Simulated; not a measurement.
# ScV2O8K3, a composed functional +U: a self-consistent calculation at fixed positions

Program: an electronic-structure code (development build), plane waves with its own PAW datasets. The cell matches entry 4331324 of the Crystallography Open Database, at 1.000 times its volume per atom.

## Input

Lengths are in Å, energies in eV and positions fractional. Keys for the starting density, mixing and convergence are left out.

```yaml
crystal:
  lattice:
    - [5.7638, 0.0, 0.0]
    - [-2.8819, 4.9916, 0.0]
    - [0.0, 0.0, 7.4746]
  atoms:
    - { symbol: Sc, position: [0.0, 0.0, 0.5] }
    - { symbol: V, position: [0.6667, 0.3333, 0.74601] }
    - { symbol: V, position: [0.3333, 0.6667, 0.25399] }
    - { symbol: O, position: [0.6667, 0.3333, 0.965] }
    - { symbol: O, position: [0.3333, 0.6667, 0.035] }
    - { symbol: O, position: [0.3402, 0.17011, 0.6665] }
    - { symbol: O, position: [0.82989, 0.17009, 0.6665] }
    - { symbol: O, position: [0.82991, 0.6598, 0.6665] }
    - { symbol: O, position: [0.17011, 0.3402, 0.3335] }
    - { symbol: O, position: [0.17009, 0.82989, 0.3335] }
    - { symbol: O, position: [0.6598, 0.82991, 0.3335] }
    - { symbol: K, position: [0.6667, 0.3333, 0.31028] }
    - { symbol: K, position: [0.3333, 0.6667, 0.68972] }
    - { symbol: K, position: [0.0, 0.0, 0.0] }
kpoints:
  mp_grid: { grid: [4, 4, 3], shift: [0.0, 0.0, 0.0] }
magnetization:
  spin_polarized: false
scf:
  occupations: { method: gaussian, width: 0.0121 }
  lower_state_search: "off"
hamiltonian:
  pseudopotentials: { kind: paw }
  xc: { exchange: r2scan, correlation: pbe }
  hubbard:
    projectors: all-electron-ortho-atomic
    sites: [{ species: V, l: d, u_eff: 3.86 }]
basis:
  ecutwfc: 500
```

## Result

- Free energy: -17160.4216 eV per cell, -1225.7444 eV per atom (its zero depends on the PAW datasets)
- Energy extrapolated to zero smearing: -17160.4216 eV per cell
- Valence electrons: 112
- k-points at the start of the run: 17
- Spin: not polarised

Electrons near each atom are the smooth valence density's integral over a sphere (radii in Å: Sc 1.40, V 1.40, O 0.95, K 1.40). The spheres may overlap, only waves up to 11 Å⁻¹ are summed, and the values aren't ionic charges.

| Atom | Electrons |
|---|---|
| Sc 1 | 9.89 |
| V 2 | 14.83 |
| V 3 | 14.83 |
| O 4 | 5.77 |
| O 5 | 5.77 |
| O 6 | 5.79 |
| O 7 | 5.79 |
| O 8 | 5.79 |
| O 9 | 5.79 |
| O 10 | 5.79 |
| O 11 | 5.79 |
| K 12 | 7.88 |
| K 13 | 7.88 |
| K 14 | 7.80 |

Eigenvalues of the Hubbard occupation matrices (for one spin):

- V 2 3d: 0.27 0.27 0.34 0.34 0.37
- V 3 3d: 0.27 0.27 0.34 0.34 0.37

Long-wave Fourier components of the smooth valence density, as its integral over the cell times exp(-iG·r), in electrons:

| h k l | d, Å | Re | Im |
|---|---|---|---|
| 0 0 1 | 7.475 | -14.4 | 0.00 |
| 0 1 0 | 4.992 | -2.85 | 0.00 |
| 1 0 0 | 4.992 | -2.85 | 0.00 |
| 1 -1 0 | 4.992 | -2.88 | 0.00 |
| 0 1 1 | 4.151 | 10.8 | 0.00 |
| 0 1 -1 | 4.151 | -23.1 | 0.00 |
| 1 0 1 | 4.151 | -23.1 | 0.00 |
| 1 0 -1 | 4.151 | 10.8 | 0.00 |
| 1 -1 1 | 4.151 | 10.7 | 0.00 |
| 1 -1 -1 | 4.151 | -23.1 | 0.00 |
| 0 0 2 | 3.737 | -19.9 | 0.00 |
| 0 1 2 | 2.992 | 18.4 | 0.00 |
| 0 1 -2 | 2.992 | 15.3 | 0.00 |
| 1 0 2 | 2.992 | 15.3 | 0.00 |

This state isn't known to be the ground state.
